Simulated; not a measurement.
# Mn2, LDA: a self-consistent calculation at fixed positions

Program: an electronic-structure code (development build), plane waves with its own PAW datasets. The cell is a known structure type with other elements put in, at an estimated volume. It was generated, and needn't be a real material.

## Input

Lengths are in Å, energies in eV and positions fractional. Keys for the starting density, mixing and convergence are left out.

```yaml
crystal:
  lattice:
    - [2.67934284, 0.0, 0.0]
    - [0.0, 2.67934284, 0.0]
    - [0.0, 0.0, 3.78916298]
  atoms:
    - { symbol: Mn, position: [0.0, 0.0, 0.0], spin: 2.49, spin_axis: [0.0, 0.0, 1.0] }
    - { symbol: Mn, position: [0.5, 0.5, 0.5], spin: 2.49, spin_axis: [0.65973, 0.0, -0.7515] }
kpoints:
  mp_grid: { grid: [7, 7, 5], shift: [0.0, 0.0, 0.0] }
magnetization:
  noncollinear: true
  spin_orbit: false
scf:
  occupations: { method: fermi_dirac, width: 0.1199 }
hamiltonian:
  pseudopotentials: { kind: paw }
  xc: lda
basis:
  ecutwfc: 420
```

## Result

The moments were held by a constraint that the input above leaves out: spin_locking {"lock_directions": true}.

- Free energy: -7681.5358 eV per cell, -3840.7679 eV per atom (its zero depends on the PAW datasets)
- Energy extrapolated to zero smearing: -7681.4661 eV per cell
- Valence electrons: 30
- k-points at the start of the run: 30
- Spin: spinor wavefunctions
- Total spin moment of the cell: about (1.6, 0.0, 0.6) μB

Electrons near each atom are the smooth valence density's integral over a sphere (radii in Å: Mn 1.40). The spheres may overlap, only waves up to 11 Å⁻¹ are summed, and the values aren't ionic charges. The spin moments are the program's own, under a smooth weight round each atom that overlaps its neighbours', so an atom can show some of a neighbour's spin and they needn't add up to the total.

| Atom | Electrons | Spin moment (x, y, z), μB |
|---|---|---|
| Mn 1 | 14.55 | 0.02, 0.00, 2.22 |
| Mn 2 | 14.55 | 1.48, 0.00, -1.65 |

Long-wave Fourier components of the smooth valence density, as its integral over the cell times exp(-iG·r), in electrons:

| h k l | d, Å | Re | Im |
|---|---|---|---|
| 0 1 1 | 2.188 | 16.2 | 0.00 |
| 0 1 -1 | 2.188 | 16.2 | 0.00 |
| 1 0 1 | 2.188 | 16.2 | 0.00 |
| 1 0 -1 | 2.188 | 16.2 | 0.00 |
| 1 1 0 | 1.895 | 14.0 | 0.00 |
| 1 -1 0 | 1.895 | 14.0 | 0.00 |
| 0 0 2 | 1.895 | 14.1 | 0.00 |
| 0 2 0 | 1.340 | 8.54 | 0.00 |
| 2 0 0 | 1.340 | 8.54 | 0.00 |
| 1 1 2 | 1.340 | 8.60 | 0.00 |
| 1 1 -2 | 1.340 | 8.60 | 0.00 |
| 1 -1 2 | 1.340 | 8.60 | 0.00 |
| 1 -1 -2 | 1.340 | 8.60 | 0.00 |
| 1 2 1 | 1.143 | 5.98 | 0.00 |
